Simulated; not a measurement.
# Sb8Rh8Mn8, r2SCAN: a self-consistent calculation at fixed positions

Program: an electronic-structure code (development build), plane waves with its own PAW datasets. The cell is a crystal's, with a point defect. It was generated, and needn't be a real material.

## Input

Lengths are in Å, energies in eV and positions fractional. Keys for the starting density, mixing and convergence are left out.

```yaml
crystal:
  lattice:
    - [-2.964545, 6.020607, 3.005469]
    - [5.90594, 0.050528, 5.886733]
    - [3.11259, 6.118124, -3.052458]
  atoms:
    - { symbol: Sb, position: [0.978524, 0.982239, 0.021954] }
    - { symbol: Sb, position: [0.994323, 0.509963, 0.98963] }
    - { symbol: Sb, position: [0.513687, 0.496133, 0.495659] }
    - { symbol: Sb, position: [0.492882, 0.746879, 0.011805] }
    - { symbol: Sb, position: [0.496889, 0.003622, 0.481866] }
    - { symbol: Sb, position: [0.496448, 0.239739, 0.000144] }
    - { symbol: Sb, position: [0.013587, 0.248458, 0.499107] }
    - { symbol: Sb, position: [0.001294, 0.741206, 0.514494] }
    - { symbol: Rh, position: [0.142923, 0.24816, 0.105329] }
    - { symbol: Rh, position: [0.133596, 0.763097, 0.11278] }
    - { symbol: Rh, position: [0.63166, 0.756284, 0.614117] }
    - { symbol: Rh, position: [0.623989, 0.991867, 0.132612] }
    - { symbol: Mn, position: [0.614185, 0.25765, 0.619422] }
    - { symbol: Rh, position: [0.645785, 0.522014, 0.131632] }
    - { symbol: Rh, position: [0.105802, 0.496018, 0.6397] }
    - { symbol: Rh, position: [0.131685, 0.995878, 0.617625] }
    - { symbol: Mn, position: [0.2503, 0.496584, 0.248523] }
    - { symbol: Mn, position: [0.250238, 0.01289, 0.260109] }
    - { symbol: Mn, position: [0.767479, 0.745331, 0.237671] }
    - { symbol: Mn, position: [0.760653, 0.003103, 0.747162] }
    - { symbol: Mn, position: [0.746689, 0.234232, 0.247947] }
    - { symbol: Rh, position: [0.746897, 0.493391, 0.755068] }
    - { symbol: Mn, position: [0.245088, 0.229024, 0.756335] }
    - { symbol: Mn, position: [0.250539, 0.736538, 0.76342] }
kpoints:
  mp_grid: { grid: [3, 2, 3], shift: [0.5, 0.5, 0.0] }
magnetization:
  spin_polarized: false
scf:
  occupations: { method: fermi_dirac }
  lower_state_search: "off"
hamiltonian:
  pseudopotentials: { kind: paw }
  xc: r2scan
basis:
  ecutwfc: 500
```

## Result

- Free energy: -134536.3955 eV per cell, -5605.6831 eV per atom (its zero depends on the PAW datasets)
- Energy extrapolated to zero smearing: -134535.6093 eV per cell
- Valence electrons: 376
- k-points at the start of the run: 9
- Spin: not polarised

Electrons near each atom are the smooth valence density's integral over a sphere (radii in Å: Sb 1.40, Rh 1.40, Mn 1.40). The spheres may overlap, only waves up to 11 Å⁻¹ are summed, and the values aren't ionic charges.

| Atom | Electrons |
|---|---|
| Sb 1 | 13.45 |
| Sb 2 | 13.41 |
| Sb 3 | 13.30 |
| Sb 4 | 13.35 |
| Sb 5 | 13.37 |
| Sb 6 | 13.28 |
| Sb 7 | 13.28 |
| Sb 8 | 13.32 |
| Rh 9 | 16.58 |
| Rh 10 | 16.75 |
| Rh 11 | 16.51 |
| Rh 12 | 16.81 |
| Mn 13 | 14.79 |
| Rh 14 | 16.72 |
| Rh 15 | 16.72 |
| Rh 16 | 16.66 |
| Mn 17 | 14.27 |
| Mn 18 | 14.49 |
| Mn 19 | 14.65 |
| Mn 20 | 14.29 |
| Mn 21 | 14.35 |
| Rh 22 | 16.30 |
| Mn 23 | 14.42 |
| Mn 24 | 14.40 |

Long-wave Fourier components of the smooth valence density, as its integral over the cell times exp(-iG·r), in electrons:

| h k l | d, Å | Re | Im |
|---|---|---|---|
| 0 1 0 | 8.338 | 1.38 | 4.18 |
| 0 0 1 | 7.082 | 4.10 | -1.52 |
| 1 0 0 | 6.932 | 3.30 | 1.64 |
| 1 0 1 | 6.068 | 3.43 | 6.23 |
| 0 1 1 | 5.423 | 0.31 | -3.43 |
| 0 1 -1 | 5.373 | -2.34 | 12.0 |
| 1 1 0 | 5.342 | -8.29 | -2.20 |
| 1 -1 0 | 5.319 | 3.59 | -8.07 |
| 1 1 1 | 4.934 | 0.92 | 4.89 |
| 1 -1 1 | 4.879 | 1.65 | -1.81 |
| 1 0 -1 | 4.290 | -0.26 | -7.74 |
| 0 2 0 | 4.169 | 2.14 | -8.16 |
| 1 -1 -1 | 3.819 | -2.62 | 6.23 |
| 1 1 -1 | 3.810 | -1.36 | 2.28 |

This state isn't known to be the ground state.
